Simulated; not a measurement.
# Bi2Mg2Ba, PBE: a self-consistent calculation at fixed positions

Program: an electronic-structure code (development build), plane waves with its own PAW datasets. The cell is strained, with displaced atoms. It was generated, and needn't be a real material.

## Input

Lengths are in Å, energies in eV and positions fractional. Keys for the starting density, mixing and convergence are left out.

```yaml
crystal:
  lattice:
    - [2.40205, 4.19609, 0.013541]
    - [-2.43877, 4.217291, 0.01082]
    - [0.004603, 0.023789, 8.230461]
  atoms:
    - { symbol: Bi, position: [0.330118, 0.329428, 0.270268] }
    - { symbol: Bi, position: [0.662819, 0.670525, 0.737512] }
    - { symbol: Mg, position: [0.349016, 0.344643, 0.627679] }
    - { symbol: Mg, position: [0.660147, 0.666051, 0.36853] }
    - { symbol: Ba, position: [0.982036, 0.047574, 0.995084] }
kpoints:
  mp_grid: { grid: [4, 4, 3], shift: [0.0, 0.5, 0.0] }
magnetization:
  spin_polarized: false
scf:
  occupations: { method: gaussian, width: 0.0298 }
  lower_state_search: "off"
hamiltonian:
  pseudopotentials: { kind: paw }
  xc: pbe
basis:
  ecutwfc: 420
```

## Result

- Free energy: -34593.3232 eV per cell, -6918.6646 eV per atom (its zero depends on the PAW datasets)
- Energy extrapolated to zero smearing: -34593.3232 eV per cell
- Valence electrons: 60
- k-points at the start of the run: 24
- Spin: not polarised

Electrons near each atom are the smooth valence density's integral over a sphere (radii in Å: Bi 1.40, Mg 1.40, Ba 1.40). The spheres may overlap, only waves up to 11 Å⁻¹ are summed, and the values aren't ionic charges.

| Atom | Electrons |
|---|---|
| Bi 1 | 13.04 |
| Bi 2 | 13.04 |
| Mg 3 | 8.87 |
| Mg 4 | 8.86 |
| Ba 5 | 7.37 |

Long-wave Fourier components of the smooth valence density, as the integral over the cell of the density times exp(-iG·r), in electrons:

| h k l | d, Å | Re | Im |
|---|---|---|---|
| 0 0 1 | 8.230 | -7.27 | 0.18 |
| 0 1 0 | 4.212 | -13.5 | -1.34 |
| 1 1 0 | 4.207 | -12.2 | -0.87 |
| 1 0 0 | 4.180 | -14.2 | 0.63 |
| 0 0 2 | 4.115 | -16.2 | 1.32 |
| 1 1 1 | 3.755 | 16.5 | -0.48 |
| 0 1 1 | 3.752 | 3.58 | -1.21 |
| 0 1 -1 | 3.746 | 18.7 | -0.92 |
| 1 1 -1 | 3.737 | 3.55 | -2.84 |
| 1 0 1 | 3.733 | 4.09 | 0.47 |
| 1 0 -1 | 3.721 | 19.1 | 1.36 |
| 1 1 2 | 2.950 | 21.6 | -1.04 |
| 0 1 2 | 2.946 | 1.82 | -1.16 |
| 0 1 -2 | 2.941 | 19.8 | -1.62 |

This state isn't known to be the ground state.
